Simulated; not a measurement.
# B4Sc4Ir4, PBE: a self-consistent calculation at fixed positions

Program: an electronic-structure code (development build), plane waves with its own PAW datasets. The cell is a known structure type with other elements put in, then strained and with its atoms displaced. It was generated, and needn't be a real material.

## Input

Lengths are in Å, energies in eV and positions fractional. Keys for the starting density, mixing and convergence are left out.

```yaml
crystal:
  lattice:
    - [6.331544, -0.239594, 0.094941]
    - [-0.141783, 3.631795, -0.119962]
    - [0.107737, -0.230042, 7.040469]
  atoms:
    - { symbol: B, position: [0.68938, 0.162757, 0.346056] }
    - { symbol: B, position: [0.75349, 0.790182, 0.884087] }
    - { symbol: B, position: [0.218718, 0.19037, 0.103885] }
    - { symbol: B, position: [0.271812, 0.775635, 0.641353] }
    - { symbol: Sc, position: [0.000397, 0.340693, 0.617039] }
    - { symbol: Sc, position: [0.502454, 0.72748, 0.187009] }
    - { symbol: Sc, position: [0.489862, 0.311585, 0.825951] }
    - { symbol: Sc, position: [0.013587, 0.727492, 0.313479] }
    - { symbol: Ir, position: [0.358522, 0.186895, 0.440969] }
    - { symbol: Ir, position: [0.185077, 0.713953, 0.946772] }
    - { symbol: Ir, position: [0.862709, 0.182353, 0.071351] }
    - { symbol: Ir, position: [0.650159, 0.746634, 0.553464] }
kpoints:
  mp_grid: { grid: [3, 5, 3], shift: [0.5, 0.5, 0.0] }
magnetization:
  spin_polarized: false
scf:
  occupations: { method: fermi_dirac }
  lower_state_search: "off"
hamiltonian:
  pseudopotentials: { kind: paw }
  xc: pbe
basis:
  ecutwfc: 420
```

## Result

- Free energy: -56912.9881 eV per cell, -4742.7490 eV per atom (its zero depends on the PAW datasets)
- Energy extrapolated to zero smearing: -56912.8826 eV per cell
- Valence electrons: 124
- k-points at the start of the run: 23
- Spin: not polarised

Electrons near each atom are the smooth valence density's integral over a sphere (radii in Å: B 1.15, Sc 1.40, Ir 1.40). The spheres may overlap, only waves up to 11 Å⁻¹ are summed, and the values aren't ionic charges.

| Atom | Electrons |
|---|---|
| B 1 | 3.04 |
| B 2 | 2.84 |
| B 3 | 3.06 |
| B 4 | 2.89 |
| Sc 5 | 9.84 |
| Sc 6 | 10.07 |
| Sc 7 | 9.92 |
| Sc 8 | 9.93 |
| Ir 9 | 16.33 |
| Ir 10 | 16.36 |
| Ir 11 | 16.31 |
| Ir 12 | 16.20 |

Long-wave Fourier components of the smooth valence density, as its integral over the cell times exp(-iG·r), in electrons:

| h k l | d, Å | Re | Im |
|---|---|---|---|
| 0 0 1 | 7.027 | -2.34 | -4.87 |
| 1 0 0 | 6.316 | -3.34 | -3.27 |
| 1 0 1 | 4.761 | 14.3 | -6.00 |
| 1 0 -1 | 4.637 | 10.9 | 0.37 |
| 0 1 0 | 3.618 | 0.05 | 3.64 |
| 0 0 2 | 3.514 | 19.5 | -2.55 |
| 0 1 -1 | 3.304 | -3.17 | 9.33 |
| 1 -1 0 | 3.247 | -2.38 | 4.46 |
| 2 0 0 | 3.158 | 6.62 | 1.40 |
| 0 1 1 | 3.136 | 2.69 | -6.44 |
| 1 0 2 | 3.106 | 20.6 | -8.26 |
| 1 1 0 | 3.042 | -1.24 | 1.01 |
| 1 0 -2 | 3.036 | -15.0 | 4.65 |
| 1 -1 1 | 3.030 | -16.0 | 7.81 |

This state isn't known to be the ground state.
